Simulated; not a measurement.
# Cl4Be2, revPBE: a self-consistent calculation at fixed positions

Program: an electronic-structure code (development build), plane waves with its own PAW datasets. The cell is strained, with displaced atoms. It was generated, and needn't be a real material.

## Input

Lengths are in Å, energies in eV and positions fractional. Keys for the starting density, mixing and convergence are left out.

```yaml
crystal:
  lattice:
    - [-0.015954, 0.04326, 5.116002]
    - [5.241769, 0.072926, -0.016131]
    - [2.696524, 4.84153, -2.525484]
  atoms:
    - { symbol: Cl, position: [0.086093, 0.12185, 0.196387] }
    - { symbol: Cl, position: [0.85184, 0.895189, 0.743366] }
    - { symbol: Cl, position: [0.397344, 0.33766, 0.797898] }
    - { symbol: Cl, position: [0.595109, 0.681532, 0.236732] }
    - { symbol: Be, position: [0.266432, 0.017326, 0.99523] }
    - { symbol: Be, position: [0.764844, 0.998604, 0.020155] }
kpoints:
  mp_grid: { grid: [4, 4, 4], shift: [0.5, 0.5, 0.0] }
magnetization:
  spin_polarized: false
scf:
  occupations: { method: fermi_dirac, width: 0.0854 }
  lower_state_search: "off"
hamiltonian:
  pseudopotentials: { kind: paw }
  xc: revpbe
basis:
  ecutwfc: 420
```

## Result

- Free energy: -4523.5329 eV per cell, -753.9221 eV per atom (its zero depends on the PAW datasets)
- Energy extrapolated to zero smearing: -4523.5329 eV per cell
- Valence electrons: 32
- k-points at the start of the run: 32
- Spin: not polarised

Electrons near each atom are the smooth valence density's integral over a sphere (radii in Å: Cl 1.28, Be 1.31). The spheres may overlap, only waves up to 11 Å⁻¹ are summed, and the values aren't ionic charges.

| Atom | Electrons |
|---|---|
| Cl 1 | 6.39 |
| Cl 2 | 6.23 |
| Cl 3 | 6.37 |
| Cl 4 | 6.35 |
| Be 5 | 2.74 |
| Be 6 | 2.68 |

Long-wave Fourier components of the smooth valence density, as its integral over the cell times exp(-iG·r), in electrons:

| h k l | d, Å | Re | Im |
|---|---|---|---|
| 0 0 1 | 4.825 | 5.87 | 0.04 |
| 0 1 1 | 4.660 | 4.57 | -2.32 |
| 0 1 0 | 4.552 | 5.12 | -0.21 |
| 1 0 0 | 4.552 | -0.90 | 1.34 |
| 1 0 -1 | 4.488 | 0.39 | -0.97 |
| 1 -1 -1 | 3.672 | -0.83 | -0.39 |
| 1 1 0 | 3.648 | -0.20 | 0.25 |
| 1 1 1 | 2.955 | -13.1 | -1.22 |
| 1 -1 -2 | 2.933 | -13.0 | -1.17 |
| 1 -1 0 | 2.912 | 12.5 | 2.16 |
| 1 1 -1 | 2.867 | 12.6 | 0.19 |
| 0 1 2 | 2.776 | -0.12 | -3.37 |
| 1 0 1 | 2.744 | -0.58 | -1.46 |
| 0 1 -1 | 2.708 | -0.71 | -1.34 |

This state isn't known to be the ground state.
